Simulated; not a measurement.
# SnTaI3, a composed functional +U: a self-consistent calculation at fixed positions

Program: an electronic-structure code (development build), plane waves with its own PAW datasets. The cell is a known structure type with other elements put in, at an estimated volume. It was generated, and needn't be a real material.

## Input

Lengths are in Å, energies in eV and positions fractional. Keys for the starting density, mixing and convergence are left out.

```yaml
crystal:
  lattice:
    - [5.34619, 0.0, 0.0]
    - [0.0, 5.34619, 0.0]
    - [0.0, 0.0, 5.34619]
  atoms:
    - { symbol: Sn, position: [0.0, 0.0, 0.0] }
    - { symbol: Ta, position: [0.5, 0.5, 0.5] }
    - { symbol: I, position: [0.0, 0.5, 0.5] }
    - { symbol: I, position: [0.5, 0.0, 0.5] }
    - { symbol: I, position: [0.5, 0.5, 0.0] }
kpoints:
  mp_grid: { grid: [4, 4, 4], shift: [0.0, 0.0, 0.0] }
magnetization:
  spin_polarized: false
scf:
  occupations: { method: fermi_dirac, width: 0.0122 }
  lower_state_search: "off"
hamiltonian:
  pseudopotentials: { kind: paw }
  xc:
    exchange: { pbe: { weight: 1.0, kappa: 0.786, mu: 0.1926 } }
    correlation: pbesol
  hubbard:
    projectors: all-electron-ortho-atomic
    sites: [{ species: Ta, l: d, u_eff: 2.09 }]
basis:
  ecutwfc: 420
```

## Result

- Free energy: -38407.1063 eV per cell, -7681.4213 eV per atom (its zero depends on the PAW datasets)
- Energy extrapolated to zero smearing: -38407.1027 eV per cell
- Valence electrons: 78
- k-points at the start of the run: 10
- Spin: not polarised

Electrons near each atom are the smooth valence density's integral over a sphere (radii in Å: Sn 1.40, Ta 1.40, I 1.40). The spheres may overlap, only waves up to 11 Å⁻¹ are summed, and the values aren't ionic charges.

| Atom | Electrons |
|---|---|
| Sn 1 | 11.92 |
| Ta 2 | 11.42 |
| I 3 | 15.22 |
| I 4 | 15.22 |
| I 5 | 15.22 |

Eigenvalues of the Hubbard occupation matrices (for one spin):

- Ta 2 5d: 0.32 0.32 0.56 0.56 0.56

Long-wave Fourier components of the smooth valence density, as its integral over the cell times exp(-iG·r), in electrons:

| h k l | d, Å | Re | Im |
|---|---|---|---|
| 0 0 1 | 5.346 | -13.0 | 0.00 |
| 0 1 0 | 5.346 | -13.0 | 0.00 |
| 1 0 0 | 5.346 | -13.0 | 0.00 |
| 0 1 1 | 3.780 | 5.82 | 0.00 |
| 0 1 -1 | 3.780 | 5.82 | 0.00 |
| 1 0 1 | 3.780 | 5.82 | 0.00 |
| 1 0 -1 | 3.780 | 5.82 | 0.00 |
| 1 1 0 | 3.780 | 5.82 | 0.00 |
| 1 -1 0 | 3.780 | 5.82 | 0.00 |
| 1 1 1 | 3.087 | 32.5 | 0.00 |
| 1 1 -1 | 3.087 | 32.5 | 0.00 |
| 1 -1 1 | 3.087 | 32.5 | 0.00 |
| 1 -1 -1 | 3.087 | 32.5 | 0.00 |
| 0 0 2 | 2.673 | 40.1 | 0.00 |

This state isn't known to be the ground state.
